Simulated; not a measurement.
# Si2Ti2, r2SCAN with spin-orbit coupling: a self-consistent calculation at fixed positions

Program: an electronic-structure code (development build), plane waves with its own PAW datasets. The cell is a known structure type with other elements put in, then strained and with its atoms displaced. It was generated, and needn't be a real material.

## Input

Lengths are in Å, energies in eV and positions fractional. Keys for the starting density, mixing and convergence are left out.

```yaml
crystal:
  lattice:
    - [0.008137, 3.189921, 3.136435]
    - [3.18388, -0.030971, 3.175544]
    - [3.16771, 3.212859, -0.014801]
  atoms:
    - { symbol: Si, position: [0.48487, 0.49314, 0.508795] }
    - { symbol: Si, position: [0.718507, 0.782383, 0.756798] }
    - { symbol: Ti, position: [0.976122, 0.02808, 0.962401], spin: 1, spin_axis: [0.70208, 0.71209, -0.00328] }
    - { symbol: Ti, position: [0.235463, 0.221247, 0.26811], spin: 1, spin_axis: [0.70208, 0.71209, -0.00328] }
kpoints:
  mp_grid: { grid: [5, 5, 5], shift: [0.5, 0.0, 0.5] }
magnetization:
  noncollinear: true
  spin_orbit: true
scf:
  occupations: { method: gaussian, width: 0.2144 }
hamiltonian:
  pseudopotentials: { kind: paw_fr }
  xc: r2scan
basis:
  ecutwfc: 500
```

## Result

- Free energy: -6284.7408 eV per cell, -1571.1852 eV per atom (its zero depends on the PAW datasets)
- Energy extrapolated to zero smearing: -6284.7050 eV per cell
- Valence electrons: 32
- k-points at the start of the run: 125
- Spin: spinor wavefunctions
- Total spin moment of the cell: about (1.7, 1.7, 0.0) μB

Electrons near each atom are the smooth valence density's integral over a sphere (radii in Å: Si 1.40, Ti 1.40). The spheres may overlap, only waves up to 11 Å⁻¹ are summed, and the values aren't ionic charges. The spin moments are the program's own, under a smooth weight round each atom that overlaps its neighbours', so an atom can show some of a neighbour's spin and they needn't add up to the total.

| Atom | Electrons | Spin moment (x, y, z), μB |
|---|---|---|
| Si 1 | 3.30 | -0.01, -0.01, 0.00 |
| Si 2 | 3.31 | -0.01, -0.01, 0.00 |
| Ti 3 | 10.99 | 0.64, 0.65, 0.00 |
| Ti 4 | 10.98 | 0.63, 0.64, 0.00 |

Long-wave Fourier components of the smooth valence density, as its integral over the cell times exp(-iG·r), in electrons:

| h k l | d, Å | Re | Im |
|---|---|---|---|
| 0 1 0 | 3.709 | 8.54 | -8.23 |
| 0 0 1 | 3.684 | 5.59 | -4.56 |
| 1 1 1 | 3.662 | 5.11 | 8.25 |
| 1 0 0 | 3.649 | 7.04 | -5.61 |
| 1 0 1 | 3.216 | -0.57 | 2.98 |
| 0 1 1 | 3.172 | 0.05 | 0.26 |
| 1 1 0 | 3.163 | 0.27 | -2.11 |
| 0 1 -1 | 2.275 | 11.0 | -0.65 |
| 1 -1 0 | 2.261 | 11.3 | 1.39 |
| 1 1 2 | 2.256 | 11.0 | 2.62 |
| 1 2 1 | 2.248 | 11.1 | 2.00 |
| 2 1 1 | 2.236 | 10.8 | 3.35 |
| 1 0 -1 | 2.231 | 11.2 | 0.72 |
| 1 -1 1 | 1.946 | 3.11 | -2.12 |

This state isn't known to be the ground state.
